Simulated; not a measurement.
# Br6Cs2Au, r2SCAN: a self-consistent calculation at fixed positions

Program: an electronic-structure code (development build), plane waves with its own PAW datasets. The cell is a known structure type with other elements put in, then strained and with its atoms displaced. It was generated, and needn't be a real material.

## Input

Lengths are in Å, energies in eV and positions fractional. Keys for the starting density, mixing and convergence are left out.

```yaml
crystal:
  lattice:
    - [-0.022565, 5.093231, 5.109759]
    - [5.084367, 0.001055, 5.086138]
    - [5.126581, 5.111825, -0.041159]
  atoms:
    - { symbol: Br, position: [0.233559, 0.241463, 0.769125] }
    - { symbol: Br, position: [0.765811, 0.767902, 0.227811] }
    - { symbol: Br, position: [0.754306, 0.239863, 0.241462] }
    - { symbol: Br, position: [0.247091, 0.757343, 0.762478] }
    - { symbol: Br, position: [0.242231, 0.762395, 0.230392] }
    - { symbol: Br, position: [0.76941, 0.244113, 0.758265] }
    - { symbol: Cs, position: [0.239141, 0.245411, 0.256479] }
    - { symbol: Cs, position: [0.747695, 0.753298, 0.747982] }
    - { symbol: Au, position: [0.99831, 0.00902, 0.001284] }
kpoints:
  mp_grid: { grid: [3, 3, 3], shift: [0.5, 0.0, 0.0] }
magnetization:
  spin_polarized: false
scf:
  occupations: { method: fermi_dirac }
  lower_state_search: "off"
hamiltonian:
  pseudopotentials: { kind: paw }
  xc: r2scan
basis:
  ecutwfc: 500
```

## Result

- Free energy: -41300.8036 eV per cell, -4588.9782 eV per atom (its zero depends on the PAW datasets)
- Energy extrapolated to zero smearing: -41300.7598 eV per cell
- Valence electrons: 79
- k-points at the start of the run: 14
- Spin: not polarised

Electrons near each atom are the smooth valence density's integral over a sphere (radii in Å: Br 1.40, Cs 1.40, Au 1.40). The spheres may overlap, only waves up to 11 Å⁻¹ are summed, and the values aren't ionic charges.

| Atom | Electrons |
|---|---|
| Br 1 | 6.19 |
| Br 2 | 6.17 |
| Br 3 | 6.18 |
| Br 4 | 6.13 |
| Br 5 | 6.17 |
| Br 6 | 6.18 |
| Cs 7 | 6.71 |
| Cs 8 | 6.71 |
| Au 9 | 18.22 |

Long-wave Fourier components of the smooth valence density, as its integral over the cell times exp(-iG·r), in electrons:

| h k l | d, Å | Re | Im |
|---|---|---|---|
| 0 0 1 | 5.942 | 19.3 | -0.08 |
| 1 0 0 | 5.914 | 19.1 | 0.14 |
| 1 1 1 | 5.879 | 19.0 | -0.92 |
| 0 1 0 | 5.878 | 18.9 | -0.94 |
| 1 1 0 | 5.118 | 14.3 | -1.52 |
| 0 1 1 | 5.116 | 14.1 | -0.91 |
| 1 0 1 | 5.102 | 14.3 | -0.33 |
| 1 0 -1 | 3.642 | 14.0 | 0.16 |
| 1 1 2 | 3.620 | 13.9 | -0.70 |
| 0 1 -1 | 3.619 | 14.0 | 0.37 |
| 2 1 1 | 3.607 | 13.9 | 0.47 |
| 1 -1 0 | 3.606 | 13.7 | 1.66 |
| 1 2 1 | 3.596 | 13.7 | -1.15 |
| 1 1 -1 | 3.100 | 11.1 | -0.38 |

This state isn't known to be the ground state.
